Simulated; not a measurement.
# Ca2Ni2Pb4, r2SCAN: a self-consistent calculation at fixed positions

Program: an electronic-structure code (development build), plane waves with its own PAW datasets. The cell is a known structure type with other elements put in, then strained and with its atoms displaced. It was generated, and needn't be a real material.

## Input

Lengths are in Å, energies in eV and positions fractional. Keys for the starting density, mixing and convergence are left out.

```yaml
crystal:
  lattice:
    - [4.386769, 0.083131, 0.026455]
    - [2.087223, -5.612425, 0.077931]
    - [-0.045372, 0.086895, -7.481399]
  atoms:
    - { symbol: Ca, position: [0.462186, 0.115054, 0.272096] }
    - { symbol: Ca, position: [0.498247, 0.923868, 0.761216] }
    - { symbol: Ni, position: [0.279743, 0.429677, 0.760167] }
    - { symbol: Ni, position: [0.714965, 0.475769, 0.264237] }
    - { symbol: Pb, position: [0.163372, 0.650445, 0.435028] }
    - { symbol: Pb, position: [0.81801, 0.328991, 0.930474] }
    - { symbol: Pb, position: [0.82885, 0.340706, 0.57464] }
    - { symbol: Pb, position: [0.174483, 0.69169, 0.045415] }
kpoints:
  mp_grid: { grid: [4, 3, 3], shift: [0.5, 0.5, 0.0] }
magnetization:
  spin_polarized: false
scf:
  occupations: { method: cold, width: 0.0479 }
  lower_state_search: "off"
hamiltonian:
  pseudopotentials: { kind: paw }
  xc: r2scan
basis:
  ecutwfc: 500
```

## Result

- Free energy: -63017.6487 eV per cell, -7877.2061 eV per atom (its zero depends on the PAW datasets)
- Energy extrapolated to zero smearing: -63017.6483 eV per cell
- Valence electrons: 112
- k-points at the start of the run: 18
- Spin: not polarised

Electrons near each atom are the smooth valence density's integral over a sphere (radii in Å: Ca 1.40, Ni 1.38, Pb 1.40). The spheres may overlap, only waves up to 11 Å⁻¹ are summed, and the values aren't ionic charges.

| Atom | Electrons |
|---|---|
| Ca 1 | 8.41 |
| Ca 2 | 8.40 |
| Ni 3 | 17.87 |
| Ni 4 | 17.76 |
| Pb 5 | 12.22 |
| Pb 6 | 12.34 |
| Pb 7 | 12.38 |
| Pb 8 | 12.20 |

Long-wave Fourier components of the smooth valence density, as its integral over the cell times exp(-iG·r), in electrons:

| h k l | d, Å | Re | Im |
|---|---|---|---|
| 0 0 1 | 7.479 | -0.35 | 2.51 |
| 0 1 0 | 5.650 | -40.6 | -11.0 |
| 0 1 -1 | 4.560 | -7.39 | 0.59 |
| 0 1 1 | 4.458 | 12.7 | 2.99 |
| 1 0 0 | 4.141 | -1.59 | -1.41 |
| 1 1 0 | 4.036 | 10.5 | 0.51 |
| 0 0 2 | 3.740 | -17.1 | 8.70 |
| 1 0 -1 | 3.628 | -15.6 | -3.01 |
| 1 0 1 | 3.617 | 15.1 | -1.55 |
| 1 1 -1 | 3.582 | 13.6 | 8.86 |
| 1 1 1 | 3.522 | -7.47 | -7.10 |
| 0 1 -2 | 3.153 | 5.40 | 14.8 |
| 0 1 2 | 3.085 | 7.79 | 7.77 |
| 1 -1 0 | 2.912 | -28.0 | -5.82 |

This state isn't known to be the ground state.
